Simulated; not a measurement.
# I2Tm2O2, PBE: a self-consistent calculation at fixed positions

Program: an electronic-structure code (development build), plane waves with its own PAW datasets. The cell matches entry 2310429 of the Crystallography Open Database, at 0.976 times its volume per atom.

## Input

Lengths are in Å, energies in eV and positions fractional. Keys for the starting density, mixing and convergence are left out.

```yaml
crystal:
  lattice:
    - [3.855267, 0.0, 0.0]
    - [0.0, 3.855267, 0.0]
    - [0.0, 0.0, 9.09117]
  atoms:
    - { symbol: I, position: [0.0, 0.5, 0.68] }
    - { symbol: I, position: [0.5, 0.0, 0.32] }
    - { symbol: Tm, position: [0.0, 0.5, 0.125] }
    - { symbol: Tm, position: [0.5, 0.0, 0.875] }
    - { symbol: O, position: [0.0, 0.0, 0.0] }
    - { symbol: O, position: [0.5, 0.5, 0.0] }
kpoints:
  mp_grid: { grid: [5, 5, 2], shift: [0.5, 0.5, 0.0] }
magnetization:
  spin_polarized: false
scf:
  occupations: { method: fermi_dirac }
  lower_state_search: "off"
hamiltonian:
  pseudopotentials: { kind: paw }
  xc: pbe
basis:
  ecutwfc: 420
```

## Result

- Free energy: -41991.9679 eV per cell, -6998.6613 eV per atom (its zero depends on the PAW datasets)
- Energy extrapolated to zero smearing: -41991.5369 eV per cell
- Valence electrons: 92
- k-points at the start of the run: 12
- Spin: not polarised

Electrons near each atom are the smooth valence density's integral over a sphere (radii in Å: I 1.40, Tm 1.40, O 0.95). The spheres may overlap, only waves up to 11 Å⁻¹ are summed, and the values aren't ionic charges.

| Atom | Electrons |
|---|---|
| I 1 | 15.11 |
| I 2 | 15.11 |
| Tm 3 | 20.97 |
| Tm 4 | 20.97 |
| O 5 | 5.72 |
| O 6 | 5.72 |

Long-wave Fourier components of the smooth valence density, as its integral over the cell times exp(-iG·r), in electrons:

| h k l | d, Å | Re | Im |
|---|---|---|---|
| 0 0 1 | 9.091 | 28.9 | 0.00 |
| 0 0 2 | 4.546 | -6.06 | 0.00 |
| 0 1 1 | 3.549 | 0.00 | 3.26 |
| 0 1 -1 | 3.549 | 0.00 | -3.26 |
| 1 0 1 | 3.549 | 0.00 | -3.26 |
| 1 0 -1 | 3.549 | 0.00 | 3.26 |
| 0 0 3 | 3.030 | 6.42 | 0.00 |
| 0 1 2 | 2.940 | 0.00 | 46.4 |
| 0 1 -2 | 2.940 | 0.00 | -46.4 |
| 1 0 2 | 2.940 | 0.00 | -46.4 |
| 1 0 -2 | 2.940 | 0.00 | 46.4 |
| 1 1 0 | 2.726 | -39.6 | 0.00 |
| 1 -1 0 | 2.726 | -39.6 | 0.00 |
| 1 1 1 | 2.611 | -4.62 | 0.00 |

This state isn't known to be the ground state.
